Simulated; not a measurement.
# F6FeNb, PBE: a self-consistent calculation at fixed positions

Program: an electronic-structure code (development build), plane waves with its own PAW datasets. The cell is disordered. It was generated, and needn't be a real material.

## Input

Lengths are in Å, energies in eV and positions fractional. Keys for the starting density, mixing and convergence are left out.

```yaml
crystal:
  lattice:
    - [5.348502, -0.160887, 0.369935]
    - [0.494793, 5.290625, -0.915142]
    - [-0.271635, -1.157366, 4.76394]
  atoms:
    - { symbol: F, position: [0.209137, 0.83831, 0.880081] }
    - { symbol: F, position: [0.896933, 0.59993, 0.474608] }
    - { symbol: F, position: [0.095984, 0.214207, 0.919127] }
    - { symbol: F, position: [0.062254, 0.069021, 0.292557] }
    - { symbol: F, position: [0.142179, 0.40978, 0.648322] }
    - { symbol: F, position: [0.757349, 0.405639, 0.789554] }
    - { symbol: Fe, position: [0.682093, 0.990225, 0.942706] }
    - { symbol: Nb, position: [0.399685, 0.629448, 0.285709] }
kpoints:
  mp_grid: { grid: [4, 4, 4], shift: [0.5, 0.5, 0.0] }
magnetization:
  spin_polarized: false
scf:
  occupations: { method: fermi_dirac }
  lower_state_search: "off"
hamiltonian:
  pseudopotentials: { kind: paw }
  xc: pbe
basis:
  ecutwfc: 420
```

## Result

- Free energy: -13863.6527 eV per cell, -1732.9566 eV per atom (its zero depends on the PAW datasets)
- Energy extrapolated to zero smearing: -13863.3634 eV per cell
- Valence electrons: 71
- k-points at the start of the run: 32
- Spin: not polarised

Electrons near each atom are the smooth valence density's integral over a sphere (radii in Å: F 0.96, Fe 1.40, Nb 1.40). The spheres may overlap, only waves up to 11 Å⁻¹ are summed, and the values aren't ionic charges.

| Atom | Electrons |
|---|---|
| F 1 | 6.50 |
| F 2 | 6.51 |
| F 3 | 6.48 |
| F 4 | 6.48 |
| F 5 | 6.44 |
| F 6 | 6.50 |
| Fe 7 | 14.56 |
| Nb 8 | 10.41 |

Long-wave Fourier components of the smooth valence density, as its integral over the cell times exp(-iG·r), in electrons:

| h k l | d, Å | Re | Im |
|---|---|---|---|
| 1 0 0 | 5.352 | 8.88 | -0.12 |
| 0 1 0 | 4.929 | 1.78 | 0.90 |
| 0 0 1 | 4.494 | 10.4 | 7.32 |
| 0 1 -1 | 4.290 | 13.1 | -3.42 |
| 1 1 0 | 3.746 | 0.98 | -5.45 |
| 1 -1 0 | 3.517 | -3.05 | 14.2 |
| 1 0 1 | 3.516 | -12.7 | 10.3 |
| 1 0 -1 | 3.371 | 0.02 | 0.96 |
| 1 1 -1 | 3.371 | 5.92 | 13.6 |
| 1 -1 1 | 3.324 | -0.43 | -2.08 |
| 0 1 1 | 2.806 | 25.4 | -4.38 |
| 2 0 0 | 2.676 | -8.96 | -12.6 |
| 0 2 -1 | 2.659 | 21.7 | 7.67 |
| 1 1 1 | 2.552 | 1.63 | -5.49 |

This state isn't known to be the ground state.
